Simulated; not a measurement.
# BaMoP2O8, a composed functional: a self-consistent calculation at fixed positions

Program: an electronic-structure code (development build), plane waves with its own PAW datasets. The cell is a slab in vacuum. It was generated, and needn't be a real material.

## Input

Lengths are in Å, energies in eV and positions fractional. Keys for the starting density, mixing and convergence are left out.

```yaml
crystal:
  lattice:
    - [8.84237, 0.0, 0.0]
    - [-0.764309, -4.744253, 0.0]
    - [0.0, 0.0, 20.2464767]
  atoms:
    - { symbol: Ba, position: [0.203649, 0.682331, 0.53662517] }
    - { symbol: Mo, position: [0.570269, 0.895618, 0.4396694] }
    - { symbol: P, position: [0.872916, 0.016635, 0.51781153] }
    - { symbol: P, position: [0.50378, 0.348741, 0.55618905] }
    - { symbol: O, position: [0.772975, 0.927428, 0.46423355] }
    - { symbol: O, position: [0.461381, 0.660857, 0.51885267] }
    - { symbol: O, position: [0.340519, 0.888025, 0.41982613] }
    - { symbol: O, position: [0.886386, 0.695786, 0.55118057] }
    - { symbol: O, position: [0.791351, 0.115235, 0.57129091] }
    - { symbol: O, position: [0.547545, 0.248879, 0.4878001] }
    - { symbol: O, position: [0.043259, 0.164527, 0.5026464] }
    - { symbol: O, position: [0.371456, 0.227692, 0.58017387] }
kpoints:
  mp_grid: { grid: [2, 4, 1], shift: [0.0, 0.5, 0.0] }
magnetization:
  spin_polarized: false
scf:
  occupations: { method: fermi_dirac }
  lower_state_search: "off"
hamiltonian:
  pseudopotentials: { kind: paw }
  xc: { exchange: { slater: 0.27, rpw86: 0.73 }, correlation: pbe }
efield:
  axis: 3
  dipole_correction: true
  amplitude: 0.014
basis:
  ecutwfc: 420
```

## Result

- Free energy: -16900.2837 eV per cell, -1408.3570 eV per atom (its zero depends on the PAW datasets)
- Energy extrapolated to zero smearing: -16900.1736 eV per cell
- Valence electrons: 82
- k-points at the start of the run: 4
- Spin: not polarised

Electrons near each atom are the smooth valence density's integral over a sphere (radii in Å: Ba 1.40, Mo 1.40, P 1.39, O 0.95). The spheres may overlap, only waves up to 11 Å⁻¹ are summed, and the values aren't ionic charges.

| Atom | Electrons |
|---|---|
| Ba 1 | 7.37 |
| Mo 2 | 12.81 |
| P 3 | 10.12 |
| P 4 | 8.68 |
| O 5 | 6.10 |
| O 6 | 5.72 |
| O 7 | 5.42 |
| O 8 | 5.58 |
| O 9 | 5.89 |
| O 10 | 5.88 |
| O 11 | 5.76 |
| O 12 | 6.09 |

Long-wave Fourier components of the smooth valence density, as its integral over the cell times exp(-iG·r), in electrons:

| h k l | d, Å | Re | Im |
|---|---|---|---|
| 0 0 1 | 20.247 | -76.8 | 2.89 |
| 0 0 2 | 10.123 | 62.5 | -5.21 |
| 1 0 0 | 8.730 | -16.2 | 5.28 |
| 1 0 1 | 8.016 | 15.1 | -0.50 |
| 1 0 -1 | 8.016 | 13.9 | -10.2 |
| 0 0 3 | 6.749 | -42.9 | 6.51 |
| 1 0 2 | 6.611 | -11.5 | -3.40 |
| 1 0 -2 | 6.611 | -8.52 | 14.2 |
| 1 0 3 | 5.339 | 6.68 | 6.06 |
| 1 0 -3 | 5.339 | 1.48 | -16.4 |
| 0 0 4 | 5.062 | 22.5 | -6.61 |
| 0 1 0 | 4.744 | 19.0 | 5.59 |
| 0 1 1 | 4.619 | -11.5 | -11.0 |
| 0 1 -1 | 4.619 | -23.2 | 0.36 |

This state isn't known to be the ground state.
